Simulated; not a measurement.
# Cr2Al2B2, r2SCAN with spin-orbit coupling: a self-consistent calculation at fixed positions

Program: an electronic-structure code (development build), plane waves with its own PAW datasets. The cell is a known structure type with other elements put in, at an estimated volume. It was generated, and needn't be a real material.

## Input

Lengths are in Å, energies in eV and positions fractional. Keys for the starting density, mixing and convergence are left out.

```yaml
crystal:
  lattice:
    - [3.070748, 0.0, 0.0]
    - [1.535374, -6.682456, 0.0]
    - [0.0, 0.0, -2.969948]
  atoms:
    - { symbol: Cr, position: [0.41052, 0.17896, 0.75] }
    - { symbol: Cr, position: [0.58948, 0.82104, 0.25] }
    - { symbol: Al, position: [0.19849, 0.60302, 0.75] }
    - { symbol: Al, position: [0.80151, 0.39698, 0.25] }
    - { symbol: B, position: [0.9662, 0.0676, 0.25] }
    - { symbol: B, position: [0.0338, 0.9324, 0.75] }
kpoints:
  mp_grid: { grid: [6, 3, 6], shift: [0.0, 0.5, 0.0] }
magnetization:
  noncollinear: true
  spin_orbit: true
scf:
  occupations: { method: fermi_dirac }
hamiltonian:
  pseudopotentials: { kind: paw_fr }
  xc: r2scan
basis:
  ecutwfc: 500
```

## Result

- Free energy: -8158.8520 eV per cell, -1359.8087 eV per atom (its zero depends on the PAW datasets)
- Energy extrapolated to zero smearing: -8158.8261 eV per cell
- Valence electrons: 40
- k-points at the start of the run: 40
- Spin: spinor wavefunctions, with every site's spin moment under 0.01 μB

Electrons near each atom are the smooth valence density's integral over a sphere (radii in Å: Cr 1.40, Al 1.40, B 1.15). The spheres may overlap, only waves up to 11 Å⁻¹ are summed, and the values aren't ionic charges.

| Atom | Electrons |
|---|---|
| Cr 1 | 13.97 |
| Cr 2 | 13.97 |
| Al 3 | 2.72 |
| Al 4 | 2.72 |
| B 5 | 3.39 |
| B 6 | 3.39 |

Long-wave Fourier components of the smooth valence density, as its integral over the cell times exp(-iG·r), in electrons:

| h k l | d, Å | Re | Im |
|---|---|---|---|
| 0 1 0 | 6.683 | 12.2 | 0.00 |
| 0 2 0 | 3.341 | -10.1 | 0.00 |
| 1 0 0 | 2.993 | -12.9 | 0.00 |
| 1 1 0 | 2.993 | -12.9 | 0.00 |
| 0 1 1 | 2.714 | 14.4 | 0.00 |
| 0 1 -1 | 2.714 | -14.4 | 0.00 |
| 1 2 0 | 2.528 | 3.31 | 0.00 |
| 1 -1 0 | 2.528 | 3.31 | 0.00 |
| 0 3 0 | 2.228 | -13.7 | 0.00 |
| 0 2 1 | 2.220 | 10.2 | 0.00 |
| 0 2 -1 | 2.220 | -10.2 | 0.00 |
| 1 0 1 | 2.108 | 7.51 | 0.00 |
| 1 0 -1 | 2.108 | -7.51 | 0.00 |
| 1 1 1 | 2.108 | -7.51 | 0.00 |

This state isn't known to be the ground state.
